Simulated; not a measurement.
# F8Ag2K2, r2SCAN: a self-consistent calculation at fixed positions

Program: an electronic-structure code (development build), plane waves with its own PAW datasets. The cell is a known structure type with other elements put in, then strained and with its atoms displaced. It was generated, and needn't be a real material.

## Input

Lengths are in Å, energies in eV and positions fractional. Keys for the starting density, mixing and convergence are left out.

```yaml
crystal:
  lattice:
    - [0.012743, 5.825564, -0.000405]
    - [5.834612, 0.012743, -0.008033]
    - [2.931333, 2.919539, -5.580249]
  atoms:
    - { symbol: F, position: [0.80855, 0.298227, 0.745904] }
    - { symbol: F, position: [0.307856, 0.472065, 0.747343] }
    - { symbol: F, position: [0.449111, 0.95731, 0.744652] }
    - { symbol: F, position: [0.951884, 0.820802, 0.731206] }
    - { symbol: F, position: [0.71229, 0.550559, 0.245055] }
    - { symbol: F, position: [0.20231, 0.694111, 0.257402] }
    - { symbol: F, position: [0.042242, 0.210001, 0.254198] }
    - { symbol: F, position: [0.548928, 0.045646, 0.246774] }
    - { symbol: Ag, position: [0.501724, 0.035386, 1.7e-05] }
    - { symbol: Ag, position: [0.97443, 0.506049, 0.999844] }
    - { symbol: K, position: [0.264283, 0.251505, 0.475525] }
    - { symbol: K, position: [0.73911, 0.74222, 0.513306] }
kpoints:
  mp_grid: { grid: [4, 4, 3], shift: [0.5, 0.0, 0.0] }
magnetization:
  spin_polarized: false
scf:
  occupations: { method: fermi_dirac, width: 0.041 }
  lower_state_search: "off"
hamiltonian:
  pseudopotentials: { kind: paw }
  xc: r2scan
basis:
  ecutwfc: 500
```

## Result

- Free energy: -24769.2191 eV per cell, -2064.1016 eV per atom (its zero depends on the PAW datasets)
- Energy extrapolated to zero smearing: -24769.2191 eV per cell
- Valence electrons: 112
- k-points at the start of the run: 24
- Spin: not polarised

Electrons near each atom are the smooth valence density's integral over a sphere (radii in Å: F 0.96, Ag 1.40, K 1.40). The spheres may overlap, only waves up to 11 Å⁻¹ are summed, and the values aren't ionic charges.

| Atom | Electrons |
|---|---|
| F 1 | 6.68 |
| F 2 | 6.65 |
| F 3 | 6.63 |
| F 4 | 6.65 |
| F 5 | 6.71 |
| F 6 | 6.63 |
| F 7 | 6.64 |
| F 8 | 6.72 |
| Ag 9 | 18.18 |
| Ag 10 | 18.16 |
| K 11 | 7.93 |
| K 12 | 7.92 |

Long-wave Fourier components of the smooth valence density, as the integral over the cell of the density times exp(-iG·r), in electrons:

| h k l | d, Å | Re | Im |
|---|---|---|---|
| 0 0 1 | 5.576 | 16.7 | -0.48 |
| 0 1 1 | 5.176 | -2.26 | -2.36 |
| 0 1 0 | 5.164 | -0.62 | -2.62 |
| 1 0 1 | 5.164 | -1.25 | 2.57 |
| 1 0 0 | 5.163 | -0.77 | 2.90 |
| 1 1 1 | 4.131 | -26.7 | 3.88 |
| 1 -1 0 | 4.114 | -27.2 | -4.92 |
| 1 1 2 | 3.323 | -36.9 | 1.43 |
| 1 1 0 | 3.316 | -36.1 | 1.20 |
| 1 -1 -1 | 3.313 | -36.5 | -5.50 |
| 1 -1 1 | 3.307 | -37.1 | -4.32 |
| 0 1 2 | 3.139 | 2.60 | -2.91 |
| 1 0 2 | 3.134 | 2.52 | 1.97 |
| 1 0 -1 | 3.134 | 0.65 | 2.80 |

This state isn't known to be the ground state.
